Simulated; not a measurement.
# Ga2Os2La2, a composed functional: a self-consistent calculation at fixed positions

Program: an electronic-structure code (development build), plane waves with its own PAW datasets. The cell is a known structure type with other elements put in, at an estimated volume. It was generated, and needn't be a real material.

## Input

Lengths are in Å, energies in eV and positions fractional. Keys for the starting density, mixing and convergence are left out.

```yaml
crystal:
  lattice:
    - [4.66684435, 0.0, 0.0]
    - [-2.33342167, 4.04160988, 0.0]
    - [0.0, 0.0, 7.58208489]
  atoms:
    - { symbol: Ga, position: [0.3333, 0.6667, 0.059] }
    - { symbol: Ga, position: [0.6666, 0.3333, 0.559] }
    - { symbol: Os, position: [0.3333, 0.6667, 0.444] }
    - { symbol: Os, position: [0.6666, 0.3333, 0.944] }
    - { symbol: La, position: [0.0, 0.0, 0.247] }
    - { symbol: La, position: [0.0, 0.0, 0.747] }
kpoints:
  mp_grid: { grid: [3, 3, 1], shift: [0, 0, 0] }
magnetization:
  spin_polarized: false
scf:
  occupations: { method: gaussian, width: 0.2578 }
hamiltonian:
  pseudopotentials: { kind: paw }
  xc: { exchange: pbesol, correlation: pbesol, exx: { coeff: 0.32 } }
basis:
  ecutwfc: 420
```

## Result

The hybrid ran on the mesh above. Its free energy and density were then corrected to a 5×5×3 mesh, by adding the change that a PBEsol run showed between the two meshes.

- Free energy: -42504.3637 eV per cell, -7084.0606 eV per atom (its zero depends on the PAW datasets)
- Valence electrons: 80
- k-points at the start of the run: 4
- Spin: not polarised

Electrons near each atom are the smooth valence density's integral over a sphere (radii in Å: Ga 1.40, Os 1.40, La 1.40). The spheres may overlap, only waves up to 11 Å⁻¹ are summed, and the values aren't ionic charges.

| Atom | Electrons |
|---|---|
| Ga 1 | 11.97 |
| Ga 2 | 11.97 |
| Os 3 | 14.67 |
| Os 4 | 14.67 |
| La 5 | 8.19 |
| La 6 | 8.19 |

Long-wave Fourier components of the smooth valence density, as its integral over the cell times exp(-iG·r), in electrons:

| h k l | d, Å | Re | Im |
|---|---|---|---|
| 0 1 0 | 4.042 | -10.1 | 0.00 |
| 1 0 0 | 4.042 | -10.1 | -0.01 |
| 1 -1 0 | 4.042 | -10.1 | -0.01 |
| 0 0 2 | 3.791 | 20.9 | 0.49 |
| 0 1 1 | 3.567 | 12.6 | -1.35 |
| 0 1 -1 | 3.567 | -12.6 | -1.35 |
| 1 0 1 | 3.567 | -12.6 | 1.36 |
| 1 0 -1 | 3.567 | 12.6 | 1.37 |
| 1 -1 1 | 3.567 | 12.6 | -1.36 |
| 1 -1 -1 | 3.567 | -12.6 | -1.37 |
| 0 1 2 | 2.765 | -19.4 | 0.17 |
| 0 1 -2 | 2.765 | -19.4 | -0.17 |
| 1 0 2 | 2.765 | -19.4 | 0.17 |
| 1 0 -2 | 2.765 | -19.4 | -0.18 |

This state isn't known to be the ground state.
